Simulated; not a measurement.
# BaVO3, a composed functional: a self-consistent calculation at fixed positions

Program: an electronic-structure code (development build), plane waves with its own PAW datasets. The cell is a known structure type with other elements put in, at an estimated volume. It was generated, and needn't be a real material.

## Input

Lengths are in Å, energies in eV and positions fractional. Keys for the starting density, mixing and convergence are left out.

```yaml
crystal:
  lattice:
    - [3.95115805, 0.0, 0.0]
    - [0.0, 3.95115805, 0.0]
    - [0.0, 0.0, 3.95115805]
  atoms:
    - { symbol: Ba, position: [0.0, 0.0, 0.0] }
    - { symbol: V, position: [0.5, 0.5, 0.5] }
    - { symbol: O, position: [0.0, 0.5, 0.5] }
    - { symbol: O, position: [0.5, 0.0, 0.5] }
    - { symbol: O, position: [0.5, 0.5, 0.0] }
kpoints:
  mp_grid: { grid: [5, 5, 5], shift: [0.5, 0.5, 0.5] }
magnetization:
  spin_polarized: false
scf:
  occupations: { method: fermi_dirac }
  lower_state_search: "off"
hamiltonian:
  pseudopotentials: { kind: paw }
  xc: { exchange: { pbe: 0.84, slater: 0.16 }, correlation: pbe }
basis:
  ecutwfc: 420
```

## Result

- Free energy: -10511.1459 eV per cell, -2102.2292 eV per atom (its zero depends on the PAW datasets)
- Energy extrapolated to zero smearing: -10511.1317 eV per cell
- Valence electrons: 41
- k-points at the start of the run: 10
- Spin: not polarised

Electrons near each atom are the smooth valence density's integral over a sphere (radii in Å: Ba 1.40, V 1.40, O 0.95). The spheres may overlap, only waves up to 11 Å⁻¹ are summed, and the values aren't ionic charges.

| Atom | Electrons |
|---|---|
| Ba 1 | 7.46 |
| V 2 | 13.03 |
| O 3 | 5.67 |
| O 4 | 5.67 |
| O 5 | 5.67 |

Long-wave Fourier components of the smooth valence density, as its integral over the cell times exp(-iG·r), in electrons:

| h k l | d, Å | Re | Im |
|---|---|---|---|
| 0 0 1 | 3.951 | -9.55 | 0.00 |
| 0 1 0 | 3.951 | -9.55 | 0.00 |
| 1 0 0 | 3.951 | -9.55 | 0.00 |
| 0 1 1 | 2.794 | 6.47 | 0.00 |
| 0 1 -1 | 2.794 | 6.47 | 0.00 |
| 1 0 1 | 2.794 | 6.47 | 0.00 |
| 1 0 -1 | 2.794 | 6.47 | 0.00 |
| 1 1 0 | 2.794 | 6.47 | 0.00 |
| 1 -1 0 | 2.794 | 6.47 | 0.00 |
| 1 1 1 | 2.281 | 5.86 | 0.00 |
| 1 1 -1 | 2.281 | 5.86 | 0.00 |
| 1 -1 1 | 2.281 | 5.86 | 0.00 |
| 1 -1 -1 | 2.281 | 5.86 | 0.00 |
| 0 0 2 | 1.976 | 15.3 | 0.00 |

This state isn't known to be the ground state.
